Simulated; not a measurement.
# Mg4, PBE: a self-consistent calculation at fixed positions

Program: an electronic-structure code (development build), plane waves with its own PAW datasets. The cell is strained, with displaced atoms. It was generated, and needn't be a real material.

## Input

Lengths are in Å, energies in eV and positions fractional. Keys for the starting density, mixing and convergence are left out.

```yaml
crystal:
  lattice:
    - [4.73693, 2.717962, 0.031835]
    - [-1.531419, 2.635589, 0.010492]
    - [0.017326, 0.029672, 5.17432]
  atoms:
    - { symbol: Mg, position: [0.16659, 0.493723, 0.234863] }
    - { symbol: Mg, position: [0.629246, 0.014942, 0.248435] }
    - { symbol: Mg, position: [0.342043, 0.972515, 0.723872] }
    - { symbol: Mg, position: [0.840167, 0.554119, 0.724542] }
kpoints:
  mp_grid: { grid: [4, 6, 4], shift: [0.5, 0.5, 0.0] }
magnetization:
  spin_polarized: false
scf:
  occupations: { method: fermi_dirac }
  lower_state_search: "off"
hamiltonian:
  pseudopotentials: { kind: paw }
  xc: pbe
basis:
  ecutwfc: 420
```

## Result

- Free energy: -7695.0697 eV per cell, -1923.7674 eV per atom (its zero depends on the PAW datasets)
- Energy extrapolated to zero smearing: -7695.0426 eV per cell
- Valence electrons: 40
- k-points at the start of the run: 48
- Spin: not polarised

Electrons near each atom are the smooth valence density's integral over a sphere (radii in Å: Mg 1.40). The spheres may overlap, only waves up to 11 Å⁻¹ are summed, and the values aren't ionic charges.

| Atom | Electrons |
|---|---|
| Mg 1 | 8.94 |
| Mg 2 | 8.94 |
| Mg 3 | 8.95 |
| Mg 4 | 8.92 |

Long-wave Fourier components of the smooth valence density, as its integral over the cell times exp(-iG·r), in electrons:

| h k l | d, Å | Re | Im |
|---|---|---|---|
| 1 0 0 | 5.461 | -1.75 | -1.18 |
| 0 0 1 | 5.174 | -1.89 | -0.19 |
| 1 0 1 | 3.778 | -0.77 | 0.85 |
| 1 0 -1 | 3.734 | 1.47 | -1.98 |
| 0 1 0 | 3.048 | 0.29 | 2.66 |
| 2 0 0 | 2.731 | -9.33 | -0.30 |
| 1 -1 0 | 2.668 | -14.2 | -1.09 |
| 1 1 0 | 2.655 | -15.6 | 0.65 |
| 0 1 1 | 2.634 | -4.84 | -0.31 |
| 0 1 -1 | 2.619 | 3.55 | -0.83 |
| 0 0 2 | 2.587 | -25.5 | -5.57 |
| 2 0 1 | 2.426 | -22.7 | -4.15 |
| 2 0 -1 | 2.403 | 23.7 | -0.77 |
| 1 1 1 | 2.374 | 20.6 | 2.01 |

This state isn't known to be the ground state.
